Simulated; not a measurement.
# HCl, a composed functional: a self-consistent calculation at fixed positions

Program: an electronic-structure code (development build), plane waves with its own PAW datasets. The cell matches entry 9014578 of the Crystallography Open Database, at 1.004 times its volume per atom.

## Input

Lengths are in Å, energies in eV and positions fractional. Keys for the starting density, mixing and convergence are left out.

```yaml
crystal:
  lattice:
    - [0.0, 2.74469047, 2.74469047]
    - [2.74469047, 0.0, 2.74469047]
    - [2.74469047, 2.74469047, 0.0]
  atoms:
    - { symbol: H, position: [0.0, 0.0, 0.0] }
    - { symbol: Cl, position: [0.5, 0.5, 0.5] }
kpoints:
  mp_grid: { grid: [6, 6, 6], shift: [0.0, 0.0, 0.0] }
magnetization:
  spin_polarized: false
scf:
  occupations: { method: fermi_dirac, width: 0.1368 }
  lower_state_search: "off"
hamiltonian:
  pseudopotentials: { kind: paw }
  xc: { exchange: r2scan, correlation: pbe }
basis:
  ecutwfc: 500
```

## Result

- Free energy: -1096.9638 eV per cell, -548.4819 eV per atom (its zero depends on the PAW datasets)
- Energy extrapolated to zero smearing: -1096.9513 eV per cell
- Valence electrons: 8
- k-points at the start of the run: 16
- Spin: not polarised

Electrons near each atom are the smooth valence density's integral over a sphere (radii in Å: H 0.66, Cl 1.28). The spheres may overlap, only waves up to 11 Å⁻¹ are summed, and the values aren't ionic charges.

| Atom | Electrons |
|---|---|
| H 1 | 0.27 |
| Cl 2 | 5.97 |

Long-wave Fourier components of the smooth valence density, as its integral over the cell times exp(-iG·r), in electrons:

| h k l | d, Å | Re | Im |
|---|---|---|---|
| 1 1 1 | 3.169 | -3.30 | 0.00 |
| 0 0 1 | 3.169 | -3.30 | 0.00 |
| 0 1 0 | 3.169 | -3.30 | 0.00 |
| 1 0 0 | 3.169 | -3.30 | 0.00 |
| 0 1 1 | 2.745 | 3.30 | 0.00 |
| 1 0 1 | 2.745 | 3.30 | 0.00 |
| 1 1 0 | 2.745 | 3.30 | 0.00 |
| 0 1 -1 | 1.941 | 1.37 | 0.00 |
| 1 0 -1 | 1.941 | 1.37 | 0.00 |
| 1 1 2 | 1.941 | 1.37 | 0.00 |
| 1 2 1 | 1.941 | 1.37 | 0.00 |
| 1 -1 0 | 1.941 | 1.37 | 0.00 |
| 2 1 1 | 1.941 | 1.37 | 0.00 |
| 0 1 2 | 1.655 | -0.42 | 0.00 |

This state isn't known to be the ground state.
